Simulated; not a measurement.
# IrMn3N, a composed functional: a self-consistent calculation at fixed positions

Program: an electronic-structure code (development build), plane waves with its own PAW datasets. The cell is strained, with displaced atoms. It was generated, and needn't be a real material.

## Input

Lengths are in Å, energies in eV and positions fractional. Keys for the starting density, mixing and convergence are left out.

```yaml
crystal:
  lattice:
    - [3.868529, 0.037089, -0.025171]
    - [0.037089, 3.795238, -0.018785]
    - [-0.025171, -0.018785, 3.848302]
  atoms:
    - { symbol: Ir, position: [0.007083, 0.995732, 0.0159] }
    - { symbol: Mn, position: [0.998231, 0.512333, 0.521145] }
    - { symbol: Mn, position: [0.504984, 0.987986, 0.509332] }
    - { symbol: Mn, position: [0.515136, 0.51846, 0.994527] }
    - { symbol: "N", position: [0.498047, 0.500392, 0.500959] }
kpoints:
  mp_grid: { grid: [5, 5, 5], shift: [0.5, 0.0, 0.0] }
magnetization:
  spin_polarized: false
scf:
  occupations: { method: fermi_dirac }
  lower_state_search: "off"
hamiltonian:
  pseudopotentials: { kind: paw }
  xc: { exchange: { pbe: 0.54, slater: 0.46 }, correlation: pbesol }
basis:
  ecutwfc: 420
```

## Result

- Free energy: -23756.2299 eV per cell, -4751.2460 eV per atom (its zero depends on the PAW datasets)
- Energy extrapolated to zero smearing: -23756.1129 eV per cell
- Valence electrons: 67
- k-points at the start of the run: 63
- Spin: not polarised

Electrons near each atom are the smooth valence density's integral over a sphere (radii in Å: Ir 1.40, Mn 1.40, N 1.02). The spheres may overlap, only waves up to 11 Å⁻¹ are summed, and the values aren't ionic charges.

| Atom | Electrons |
|---|---|
| Ir 1 | 15.96 |
| Mn 2 | 15.21 |
| Mn 3 | 15.33 |
| Mn 4 | 15.25 |
| N 5 | 5.23 |

Long-wave Fourier components of the smooth valence density, as its integral over the cell times exp(-iG·r), in electrons:

| h k l | d, Å | Re | Im |
|---|---|---|---|
| 1 0 0 | 3.868 | -3.47 | 1.05 |
| 0 0 1 | 3.848 | -3.46 | 1.50 |
| 0 1 0 | 3.795 | -3.44 | 3.52 |
| 1 0 -1 | 2.746 | 2.41 | 0.69 |
| 1 1 0 | 2.735 | 2.02 | -1.97 |
| 0 1 -1 | 2.715 | 2.28 | 1.84 |
| 1 0 1 | 2.710 | 2.11 | -0.36 |
| 0 1 1 | 2.689 | 1.90 | -2.08 |
| 1 -1 0 | 2.683 | 2.16 | -0.20 |
| 1 1 -1 | 2.246 | 29.0 | -0.09 |
| 1 1 1 | 2.213 | 28.5 | -3.96 |
| 1 -1 -1 | 2.203 | 28.5 | 1.42 |
| 1 -1 1 | 2.199 | 28.5 | -2.41 |
| 2 0 0 | 1.934 | 28.6 | -2.06 |

This state isn't known to be the ground state.
